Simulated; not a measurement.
# Ni4Sb4Sr2, LDA: a self-consistent calculation at fixed positions

Program: an electronic-structure code (development build), plane waves with its own PAW datasets. The cell is a crystal's, with a point defect. It was generated, and needn't be a real material.

## Input

Lengths are in Å, energies in eV and positions fractional. Keys for the starting density, mixing and convergence are left out.

```yaml
crystal:
  lattice:
    - [-2.164528, 2.259844, 5.387371]
    - [4.345065, -0.027042, 0.017819]
    - [2.110443, 6.586935, -5.330041]
  atoms:
    - { symbol: Ni, position: [0.095128, 0.259249, 0.652964] }
    - { symbol: Ni, position: [0.610039, 0.244369, 0.127446] }
    - { symbol: Sb, position: [0.336756, 0.764192, 0.890672] }
    - { symbol: Ni, position: [0.896486, 0.747283, 0.363215] }
    - { symbol: Sr, position: [0.940401, 0.924575, 0.014018] }
    - { symbol: Sr, position: [0.511187, 0.068892, 0.501919] }
    - { symbol: Sb, position: [0.091401, 0.405508, 0.306533] }
    - { symbol: Ni, position: [0.613917, 0.454462, 0.819065] }
    - { symbol: Sb, position: [0.420349, 0.601051, 0.157592] }
    - { symbol: Sb, position: [0.91891, 0.633966, 0.672397] }
kpoints:
  mp_grid: { grid: [3, 5, 3], shift: [0.0, 0.5, 0.0] }
magnetization:
  spin_polarized: true
scf:
  occupations: { method: fermi_dirac }
hamiltonian:
  pseudopotentials: { kind: paw }
  xc: lda
basis:
  ecutwfc: 420
```

## Result

- Free energy: -55324.1076 eV per cell, -5532.4108 eV per atom (its zero depends on the PAW datasets)
- Energy extrapolated to zero smearing: -55324.0279 eV per cell
- Valence electrons: 152
- k-points at the start of the run: 23
- Spin: collinear, with every site's spin moment under 0.01 μB

Electrons near each atom are the smooth valence density's integral over a sphere (radii in Å: Ni 1.38, Sb 1.40, Sr 1.40). The spheres may overlap, only waves up to 11 Å⁻¹ are summed, and the values aren't ionic charges.

| Atom | Electrons |
|---|---|
| Ni 1 | 17.64 |
| Ni 2 | 17.71 |
| Sb 3 | 13.61 |
| Ni 4 | 17.62 |
| Sr 5 | 8.18 |
| Sr 6 | 8.07 |
| Sb 7 | 13.37 |
| Ni 8 | 17.56 |
| Sb 9 | 13.79 |
| Sb 10 | 13.53 |

Long-wave Fourier components of the smooth valence density, as the integral over the cell of the density times exp(-iG·r), in electrons:

| h k l | d, Å | Re | Im |
|---|---|---|---|
| 0 0 1 | 8.145 | 5.02 | 0.16 |
| 1 0 0 | 5.608 | 5.17 | 8.05 |
| 1 0 -1 | 5.381 | -38.6 | -2.22 |
| 1 0 1 | 4.110 | -30.5 | 4.07 |
| 0 0 2 | 4.072 | -22.3 | -5.33 |
| 0 1 0 | 4.040 | -28.3 | -0.08 |
| 1 -1 -1 | 4.017 | -11.8 | -6.38 |
| 1 -1 0 | 3.854 | 3.66 | -12.3 |
| 1 0 -2 | 3.851 | -5.89 | -4.40 |
| 0 1 1 | 3.828 | 0.37 | -3.09 |
| 0 1 -1 | 3.442 | -6.09 | 5.81 |
| 1 -1 -2 | 3.395 | -19.2 | -3.99 |
| 1 -1 1 | 3.119 | -0.53 | 4.21 |
| 0 1 2 | 3.080 | -2.70 | 2.19 |

This state isn't known to be the ground state.
